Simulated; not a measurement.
# O2Ni2, PBE: a self-consistent calculation at fixed positions

Program: an electronic-structure code (development build), plane waves with its own PAW datasets. The cell is a known structure type with other elements put in, at an estimated volume, with no exact symmetry. It was generated, and needn't be a real material.

## Input

Lengths are in Å, energies in eV and positions fractional. Keys for the starting density, mixing and convergence are left out.

```yaml
crystal:
  lattice:
    - [0.030561, 2.079565, 2.035603]
    - [4.167478, -0.055012, 4.18734]
    - [2.05935, 2.113243, -0.003117]
  atoms:
    - { symbol: O, position: [0.526636, 0.238454, 0.492945] }
    - { symbol: Ni, position: [0.894313, 0.047329, 0.00231], spin: 1.28, spin_axis: [0.55543, 0.01968, -0.83133] }
    - { symbol: O, position: [0.526636, 0.738454, 0.492945] }
    - { symbol: Ni, position: [0.894313, 0.547329, 0.00231], spin: 1.28, spin_axis: [-0.8047, 0.58857, 0.07775] }
kpoints:
  mp_grid: { grid: [8, 4, 7], shift: [0.0, 0.0, 0.5] }
magnetization:
  noncollinear: true
  spin_orbit: false
scf:
  occupations: { method: gaussian, width: 0.2267 }
hamiltonian:
  pseudopotentials: { kind: paw }
  xc: pbe
basis:
  ecutwfc: 420
```

## Result

The moments were held by a constraint that the input above leaves out: spin_locking {"lock_directions": true}.

- Free energy: -12810.9545 eV per cell, -3202.7386 eV per atom (its zero depends on the PAW datasets)
- Energy extrapolated to zero smearing: -12810.9495 eV per cell
- Valence electrons: 48
- k-points at the start of the run: 114
- Spin: spinor wavefunctions
- Total spin moment of the cell: about (-0.4, 1.1, -1.3) μB

Electrons near each atom are the smooth valence density's integral over a sphere (radii in Å: O 0.95, Ni 1.38). The spheres may overlap, only waves up to 11 Å⁻¹ are summed, and the values aren't ionic charges. The spin moments are the program's own, under a smooth weight round each atom that overlaps its neighbours', so an atom can show some of a neighbour's spin and they needn't add up to the total.

| Atom | Electrons | Spin moment (x, y, z), μB |
|---|---|---|
| O 1 | 5.75 | 0.11, 0.09, -0.32 |
| Ni 2 | 18.13 | 0.75, 0.04, -1.16 |
| O 3 | 5.75 | -0.24, 0.24, -0.09 |
| Ni 4 | 18.13 | -1.11, 0.82, 0.09 |

Long-wave Fourier components of the smooth valence density, as its integral over the cell times exp(-iG·r), in electrons:

| h k l | d, Å | Re | Im |
|---|---|---|---|
| 0 2 0 | 2.441 | 12.5 | -14.7 |
| 0 0 1 | 2.402 | 16.5 | -0.68 |
| 1 2 1 | 2.399 | 16.5 | 1.15 |
| 1 0 0 | 2.351 | 11.3 | 15.8 |
| 1 0 1 | 2.110 | 23.8 | 12.5 |
| 1 2 0 | 2.065 | 27.7 | 1.35 |
| 0 2 1 | 2.056 | 23.7 | -11.2 |
| 0 2 -1 | 1.498 | 16.7 | -8.27 |
| 1 4 1 | 1.477 | 16.7 | -7.37 |
| 1 2 2 | 1.475 | 19.0 | 0.86 |
| 1 -2 0 | 1.470 | 7.93 | 13.5 |
| 2 2 1 | 1.454 | 14.7 | 9.48 |
| 1 0 -1 | 1.438 | 14.8 | 8.67 |
| 1 -2 1 | 1.279 | 1.77 | 12.5 |
